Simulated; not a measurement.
# Si4La4, a composed functional: a self-consistent calculation at fixed positions

Program: an electronic-structure code (development build), plane waves with its own PAW datasets. The cell is a known structure type with other elements put in, at an estimated volume. It was generated, and needn't be a real material.

## Input

Lengths are in Å, energies in eV and positions fractional. Keys for the starting density, mixing and convergence are left out.

```yaml
crystal:
  lattice:
    - [4.493736, 0.0, 0.0]
    - [2.246868, -6.784467, 0.0]
    - [0.0, 0.0, -6.648442]
  atoms:
    - { symbol: Si, position: [0.40206, 0.19588, 0.44428] }
    - { symbol: Si, position: [0.59794, 0.80412, 0.94428] }
    - { symbol: Si, position: [0.59794, 0.80412, 0.55572] }
    - { symbol: Si, position: [0.40206, 0.19588, 0.05572] }
    - { symbol: La, position: [0.04827, 0.90346, 0.25] }
    - { symbol: La, position: [0.95173, 0.09654, 0.75] }
    - { symbol: La, position: [0.22565, 0.5487, 0.75] }
    - { symbol: La, position: [0.77435, 0.4513, 0.25] }
kpoints:
  mp_grid: { grid: [4, 3, 3], shift: [0.0, 0.5, 0.0] }
magnetization:
  spin_polarized: false
scf:
  occupations: { method: fermi_dirac }
  lower_state_search: "off"
hamiltonian:
  pseudopotentials: { kind: paw }
  xc:
    exchange: { pbe: { weight: 1.0, kappa: 1.094, mu: 0.1629 } }
    correlation: lda
basis:
  ecutwfc: 420
```

## Result

- Free energy: -27611.0109 eV per cell, -3451.3764 eV per atom (its zero depends on the PAW datasets)
- Energy extrapolated to zero smearing: -27610.9099 eV per cell
- Valence electrons: 60
- k-points at the start of the run: 14
- Spin: not polarised

Electrons near each atom are the smooth valence density's integral over a sphere (radii in Å: Si 1.40, La 1.40). The spheres may overlap, only waves up to 11 Å⁻¹ are summed, and the values aren't ionic charges.

| Atom | Electrons |
|---|---|
| Si 1 | 3.34 |
| Si 2 | 3.34 |
| Si 3 | 3.34 |
| Si 4 | 3.34 |
| La 5 | 8.31 |
| La 6 | 8.31 |
| La 7 | 8.28 |
| La 8 | 8.28 |

Long-wave Fourier components of the smooth valence density, as its integral over the cell times exp(-iG·r), in electrons:

| h k l | d, Å | Re | Im |
|---|---|---|---|
| 0 1 0 | 6.785 | 1.96 | 0.00 |
| 0 1 1 | 4.748 | 0.48 | 0.00 |
| 0 1 -1 | 4.748 | -0.48 | 0.00 |
| 1 0 0 | 4.266 | 6.95 | 0.00 |
| 1 1 0 | 4.266 | 6.95 | 0.00 |
| 1 0 1 | 3.590 | 5.99 | 0.00 |
| 1 0 -1 | 3.590 | -5.99 | 0.00 |
| 1 1 1 | 3.590 | -5.99 | 0.00 |
| 1 1 -1 | 3.590 | 5.99 | 0.00 |
| 0 2 0 | 3.392 | 6.35 | 0.00 |
| 0 0 2 | 3.324 | -14.1 | 0.00 |
| 1 2 0 | 3.188 | 3.14 | 0.00 |
| 1 -1 0 | 3.188 | 3.14 | 0.00 |
| 0 2 1 | 3.022 | 11.4 | 0.00 |

This state isn't known to be the ground state.
